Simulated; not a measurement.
# KAg4As3, r2SCAN: a self-consistent calculation at fixed positions

Program: an electronic-structure code (development build), plane waves with its own PAW datasets. The cell is a known structure type with other elements put in, then strained and with its atoms displaced. It was generated, and needn't be a real material.

## Input

Lengths are in Å, energies in eV and positions fractional. Keys for the starting density, mixing and convergence are left out.

```yaml
crystal:
  lattice:
    - [4.220659, -0.058973, -0.066053]
    - [-2.161401, 3.715264, -0.035563]
    - [-2.309124, 1.040127, 11.960627]
  atoms:
    - { symbol: K, position: [0.495454, 0.507537, 0.503503] }
    - { symbol: Ag, position: [0.078141, 0.912004, 0.25614] }
    - { symbol: Ag, position: [0.919975, 0.091339, 0.737038] }
    - { symbol: Ag, position: [0.296739, 0.714281, 0.907145] }
    - { symbol: Ag, position: [0.698025, 0.296743, 0.095479] }
    - { symbol: As, position: [0.235556, 0.770049, 0.694377] }
    - { symbol: As, position: [0.774837, 0.21961, 0.309936] }
    - { symbol: As, position: [0.009024, 0.996761, 0.998054] }
kpoints:
  mp_grid: { grid: [5, 5, 2], shift: [0.0, 0.0, 0.0] }
magnetization:
  spin_polarized: false
scf:
  occupations: { method: fermi_dirac }
  lower_state_search: "off"
hamiltonian:
  pseudopotentials: { kind: paw }
  xc: r2scan
basis:
  ecutwfc: 500
```

## Result

- Free energy: -46551.6071 eV per cell, -5818.9509 eV per atom (its zero depends on the PAW datasets)
- Energy extrapolated to zero smearing: -46551.5411 eV per cell
- Valence electrons: 130
- k-points at the start of the run: 26
- Spin: not polarised

Electrons near each atom are the smooth valence density's integral over a sphere (radii in Å: K 1.40, Ag 1.40, As 1.40). The spheres may overlap, only waves up to 11 Å⁻¹ are summed, and the values aren't ionic charges.

| Atom | Electrons |
|---|---|
| K 1 | 7.86 |
| Ag 2 | 18.16 |
| Ag 3 | 18.19 |
| Ag 4 | 18.11 |
| Ag 5 | 18.09 |
| As 6 | 14.20 |
| As 7 | 14.14 |
| As 8 | 14.00 |

Long-wave Fourier components of the smooth valence density, as its integral over the cell times exp(-iG·r), in electrons:

| h k l | d, Å | Re | Im |
|---|---|---|---|
| 0 0 1 | 11.940 | 24.1 | 0.21 |
| 0 0 2 | 5.970 | -20.1 | -1.11 |
| 0 0 3 | 3.980 | 25.7 | 0.48 |
| 1 -1 -1 | 3.690 | 19.8 | -2.47 |
| 0 1 0 | 3.678 | 25.7 | 0.62 |
| 1 -1 0 | 3.623 | -14.6 | -0.01 |
| 1 0 0 | 3.581 | 24.2 | -0.88 |
| 0 1 1 | 3.581 | -12.5 | 0.60 |
| 1 0 -1 | 3.576 | -15.0 | -0.79 |
| 0 1 -1 | 3.452 | 28.4 | 1.09 |
| 1 -1 -2 | 3.436 | 24.8 | -0.41 |
| 1 0 1 | 3.301 | 28.1 | -1.63 |
| 1 0 -2 | 3.289 | -34.4 | -1.28 |
| 1 -1 1 | 3.280 | -32.9 | -4.06 |

This state isn't known to be the ground state.
